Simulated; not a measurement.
# I4Cd2, PBE: a self-consistent calculation at fixed positions

Program: an electronic-structure code (development build), plane waves with its own PAW datasets. The cell is a crystal's, with a point defect. It was generated, and needn't be a real material.

## Input

Lengths are in Å, energies in eV and positions fractional. Keys for the starting density, mixing and convergence are left out.

```yaml
crystal:
  lattice:
    - [4.222781, 0.024582, -0.02794]
    - [-2.090102, 3.612198, 0.014816]
    - [-0.090079, 0.003151, 13.849299]
  atoms:
    - { symbol: I, position: [0.365098, 0.71343, 0.000981] }
    - { symbol: Cd, position: [0.6351, 0.296811, 0.500857] }
    - { symbol: I, position: [0.411767, 0.714279, 0.375853] }
    - { symbol: I, position: [0.691235, 0.374745, 0.883113] }
    - { symbol: I, position: [0.981004, 0.02216, 0.613756] }
    - { symbol: Cd, position: [0.950877, 0.981585, 0.141166] }
kpoints:
  mp_grid: { grid: [5, 5, 2], shift: [0.5, 0.5, 0.0] }
magnetization:
  spin_polarized: false
scf:
  occupations: { method: gaussian, width: 0.0186 }
  lower_state_search: "off"
hamiltonian:
  pseudopotentials: { kind: paw }
  xc: pbe
total_charge: 1
basis:
  ecutwfc: 420
```

## Result

- Free energy: -46567.1319 eV per cell, -7761.1886 eV per atom (its zero depends on the PAW datasets)
- Energy extrapolated to zero smearing: -46567.1307 eV per cell
- Valence electrons: 107
- k-points at the start of the run: 26
- Spin: not polarised

Electrons near each atom are the smooth valence density's integral over a sphere (radii in Å: I 1.40, Cd 1.40). The spheres may overlap, only waves up to 11 Å⁻¹ are summed, and the values aren't ionic charges.

| Atom | Electrons |
|---|---|
| I 1 | 15.01 |
| Cd 2 | 18.66 |
| I 3 | 15.04 |
| I 4 | 15.01 |
| I 5 | 15.06 |
| Cd 6 | 18.46 |

Long-wave Fourier components of the smooth valence density, as its integral over the cell times exp(-iG·r), in electrons:

| h k l | d, Å | Re | Im |
|---|---|---|---|
| 0 0 1 | 13.848 | -2.73 | -4.83 |
| 0 0 2 | 6.924 | 33.5 | -3.05 |
| 0 0 3 | 4.616 | -9.15 | 4.55 |
| 1 0 0 | 3.667 | -5.89 | 13.3 |
| 1 -1 0 | 3.630 | 2.93 | 3.04 |
| 0 1 0 | 3.624 | 8.69 | 0.21 |
| 1 0 -1 | 3.555 | 15.3 | -6.33 |
| 1 0 1 | 3.535 | -2.52 | -4.94 |
| 1 -1 -1 | 3.521 | -13.8 | 10.3 |
| 0 1 1 | 3.507 | 14.0 | 6.01 |
| 0 1 -1 | 3.506 | -17.5 | 21.0 |
| 1 -1 1 | 3.502 | 16.1 | 1.53 |
| 0 0 4 | 3.462 | -20.8 | 4.31 |
| 1 0 -2 | 3.256 | -19.2 | 39.4 |

This state isn't known to be the ground state.
